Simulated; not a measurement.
# SrHfF3, PBE: a self-consistent calculation at fixed positions

Program: an electronic-structure code (development build), plane waves with its own PAW datasets. The cell is a known structure type with other elements put in, then strained and with its atoms displaced. It was generated, and needn't be a real material.

## Input

Lengths are in Å, energies in eV and positions fractional. Keys for the starting density, mixing and convergence are left out.

```yaml
crystal:
  lattice:
    - [4.217132, 0.069361, 0.006524]
    - [0.069361, 4.158401, 0.043058]
    - [0.006524, 0.043058, 4.193686]
  atoms:
    - { symbol: Sr, position: [0.50136, 0.478011, 0.531212] }
    - { symbol: Hf, position: [0.027239, 0.98897, 0.017884] }
    - { symbol: F, position: [0.507517, 0.987638, 0.99336] }
    - { symbol: F, position: [0.975569, 0.489302, 0.990378] }
    - { symbol: F, position: [0.989101, 0.979374, 0.521005] }
kpoints:
  mp_grid: { grid: [4, 4, 4], shift: [0.5, 0.5, 0.5] }
magnetization:
  spin_polarized: false
scf:
  occupations: { method: fermi_dirac }
  lower_state_search: "off"
hamiltonian:
  pseudopotentials: { kind: paw }
  xc: pbe
basis:
  ecutwfc: 420
```

## Result

- Free energy: -21692.0812 eV per cell, -4338.4162 eV per atom (its zero depends on the PAW datasets)
- Energy extrapolated to zero smearing: -21692.0032 eV per cell
- Valence electrons: 57
- k-points at the start of the run: 32
- Spin: not polarised

Electrons near each atom are the smooth valence density's integral over a sphere (radii in Å: Sr 1.40, Hf 1.40, F 0.96). The spheres may overlap, only waves up to 11 Å⁻¹ are summed, and the values aren't ionic charges.

| Atom | Electrons |
|---|---|
| Sr 1 | 8.11 |
| Hf 2 | 24.51 |
| F 3 | 6.77 |
| F 4 | 6.77 |
| F 5 | 6.77 |

Long-wave Fourier components of the smooth valence density, as its integral over the cell times exp(-iG·r), in electrons:

| h k l | d, Å | Re | Im |
|---|---|---|---|
| 1 0 0 | 4.215 | 20.1 | -1.89 |
| 0 0 1 | 4.193 | 20.5 | 0.30 |
| 0 1 0 | 4.156 | 20.4 | 1.42 |
| 1 1 0 | 3.010 | 16.7 | -1.46 |
| 0 1 1 | 2.982 | 16.6 | -1.03 |
| 1 0 1 | 2.977 | 15.6 | -4.28 |
| 1 0 -1 | 2.969 | 16.5 | -0.27 |
| 0 1 -1 | 2.922 | 15.9 | 3.34 |
| 1 -1 0 | 2.912 | 15.7 | -4.84 |
| 1 1 1 | 2.465 | -2.90 | -4.97 |
| 1 1 -1 | 2.426 | -2.29 | -3.18 |
| 1 -1 -1 | 2.406 | -2.84 | -1.74 |
| 1 -1 1 | 2.378 | -3.32 | -3.28 |
| 2 0 0 | 2.108 | 27.1 | -2.92 |

This state isn't known to be the ground state.
